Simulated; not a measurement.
# S2Re2O8, LDA with spin-orbit coupling: a self-consistent calculation at fixed positions

Program: an electronic-structure code (development build), plane waves with its own PAW datasets. The cell is a known structure type with other elements put in, at an estimated volume. It was generated, and needn't be a real material.

## Input

Lengths are in Å, energies in eV and positions fractional. Keys for the starting density, mixing and convergence are left out.

```yaml
crystal:
  lattice:
    - [2.945596, 4.415171, 0.0]
    - [2.945596, -4.415171, 0.0]
    - [0.0, 0.0, -6.581936]
  atoms:
    - { symbol: S, position: [0.0, 0.0, 0.0] }
    - { symbol: S, position: [0.0, 0.0, 0.5] }
    - { symbol: Re, position: [0.35, 0.65, 0.75] }
    - { symbol: Re, position: [0.65, 0.35, 0.25] }
    - { symbol: O, position: [0.239, 0.761, 0.964] }
    - { symbol: O, position: [0.761, 0.239, 0.464] }
    - { symbol: O, position: [0.761, 0.239, 0.036] }
    - { symbol: O, position: [0.239, 0.761, 0.536] }
    - { symbol: O, position: [0.737, 0.799, 0.75] }
    - { symbol: O, position: [0.263, 0.201, 0.25] }
    - { symbol: O, position: [0.799, 0.737, 0.25] }
    - { symbol: O, position: [0.201, 0.263, 0.75] }
kpoints:
  mp_grid: { grid: [4, 4, 3], shift: [0.0, 0.0, 0.0] }
magnetization:
  noncollinear: true
  spin_orbit: true
scf:
  occupations: { method: fermi_dirac, width: 0.0524 }
hamiltonian:
  pseudopotentials: { kind: paw_fr }
  xc: lda
basis:
  ecutwfc: 420
```

## Result

- Free energy: -27433.1736 eV per cell, -2286.0978 eV per atom (its zero depends on the PAW datasets)
- Energy extrapolated to zero smearing: -27433.1382 eV per cell
- Valence electrons: 90
- k-points at the start of the run: 14
- Spin: spinor wavefunctions, with every site's spin moment under 0.01 μB

Electrons near each atom are the smooth valence density's integral over a sphere (radii in Å: S 1.32, Re 1.40, O 0.95). The spheres may overlap, only waves up to 11 Å⁻¹ are summed, and the values aren't ionic charges.

| Atom | Electrons |
|---|---|
| S 1 | 5.03 |
| S 2 | 5.03 |
| Re 3 | 15.09 |
| Re 4 | 15.09 |
| O 5 | 5.72 |
| O 6 | 5.72 |
| O 7 | 5.72 |
| O 8 | 5.72 |
| O 9 | 5.58 |
| O 10 | 5.58 |
| O 11 | 5.58 |
| O 12 | 5.58 |

Long-wave Fourier components of the smooth valence density, as its integral over the cell times exp(-iG·r), in electrons:

| h k l | d, Å | Re | Im |
|---|---|---|---|
| 0 1 0 | 4.901 | -1.20 | 0.00 |
| 1 0 0 | 4.901 | -1.20 | 0.00 |
| 1 -1 0 | 4.415 | -0.44 | 0.00 |
| 0 1 1 | 3.931 | -20.3 | 0.00 |
| 0 1 -1 | 3.931 | 20.3 | 0.00 |
| 1 0 1 | 3.931 | 20.3 | 0.00 |
| 1 0 -1 | 3.931 | -20.3 | 0.00 |
| 1 -1 1 | 3.667 | -24.9 | 0.00 |
| 1 -1 -1 | 3.667 | 24.9 | 0.00 |
| 0 0 2 | 3.291 | -13.7 | 0.00 |
| 1 1 0 | 2.946 | 20.6 | 0.00 |
| 0 1 2 | 2.732 | 12.0 | 0.00 |
| 0 1 -2 | 2.732 | 12.0 | 0.00 |
| 1 0 2 | 2.732 | 12.0 | 0.00 |

This state isn't known to be the ground state.
